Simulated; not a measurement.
# Se2Er2Zn2P6, a composed functional: a self-consistent calculation at fixed positions

Program: an electronic-structure code (development build), plane waves with its own PAW datasets. The cell is a known structure type with other elements put in, at an estimated volume. It was generated, and needn't be a real material.

## Input

Lengths are in Å, energies in eV and positions fractional. Keys for the starting density, mixing and convergence are left out.

```yaml
crystal:
  lattice:
    - [3.77901, 0.0, 0.0]
    - [1.889505, -7.23926, 0.0]
    - [0.0, 0.0, -9.996124]
  atoms:
    - { symbol: Se, position: [0.74476, 0.51048, 0.75] }
    - { symbol: Se, position: [0.25524, 0.48952, 0.25] }
    - { symbol: Er, position: [0.0, 0.0, 0.0] }
    - { symbol: Er, position: [0.0, 0.0, 0.5] }
    - { symbol: Zn, position: [0.46023, 0.07954, 0.75] }
    - { symbol: Zn, position: [0.53977, 0.92046, 0.25] }
    - { symbol: P, position: [0.37794, 0.24412, 0.94475] }
    - { symbol: P, position: [0.62206, 0.75588, 0.44475] }
    - { symbol: P, position: [0.62206, 0.75588, 0.05525] }
    - { symbol: P, position: [0.37794, 0.24412, 0.55525] }
    - { symbol: P, position: [0.05881, 0.88238, 0.75] }
    - { symbol: P, position: [0.94119, 0.11762, 0.25] }
kpoints:
  mp_grid: { grid: [5, 3, 2], shift: [0.0, 0.0, 0.0] }
magnetization:
  spin_polarized: false
scf:
  occupations: { method: fermi_dirac }
  lower_state_search: "off"
hamiltonian:
  pseudopotentials: { kind: paw }
  xc:
    exchange: { pbe: { weight: 1.0, kappa: 0.991, mu: 0.1792 } }
    correlation: pbe
basis:
  ecutwfc: 420
```

## Result

- Free energy: -46069.4731 eV per cell, -3839.1228 eV per atom (its zero depends on the PAW datasets)
- Energy extrapolated to zero smearing: -46068.9154 eV per cell
- Valence electrons: 130
- k-points at the start of the run: 16
- Spin: not polarised

Electrons near each atom are the smooth valence density's integral over a sphere (radii in Å: Se 1.40, Er 1.40, Zn 1.40, P 1.39). The spheres may overlap, only waves up to 11 Å⁻¹ are summed, and the values aren't ionic charges.

| Atom | Electrons |
|---|---|
| Se 1 | 14.47 |
| Se 2 | 14.47 |
| Er 3 | 20.33 |
| Er 4 | 20.33 |
| Zn 5 | 11.71 |
| Zn 6 | 11.71 |
| P 7 | 4.30 |
| P 8 | 4.30 |
| P 9 | 4.30 |
| P 10 | 4.30 |
| P 11 | 4.43 |
| P 12 | 4.43 |

Long-wave Fourier components of the smooth valence density, as its integral over the cell times exp(-iG·r), in electrons:

| h k l | d, Å | Re | Im |
|---|---|---|---|
| 0 1 0 | 7.239 | 37.0 | 0.00 |
| 0 1 1 | 5.863 | 8.41 | 0.00 |
| 0 1 -1 | 5.863 | -8.41 | 0.00 |
| 0 0 2 | 4.998 | -7.21 | 0.00 |
| 0 1 2 | 4.113 | 38.8 | 0.00 |
| 0 1 -2 | 4.113 | 38.8 | 0.00 |
| 1 0 0 | 3.656 | 11.3 | 0.00 |
| 1 1 0 | 3.656 | 11.3 | 0.00 |
| 0 2 0 | 3.620 | 57.0 | 0.00 |
| 1 0 1 | 3.434 | -15.2 | 0.00 |
| 1 0 -1 | 3.434 | 15.2 | 0.00 |
| 1 1 1 | 3.434 | 15.2 | 0.00 |
| 1 1 -1 | 3.434 | -15.2 | 0.00 |
| 0 2 1 | 3.403 | 14.0 | 0.00 |

This state isn't known to be the ground state.
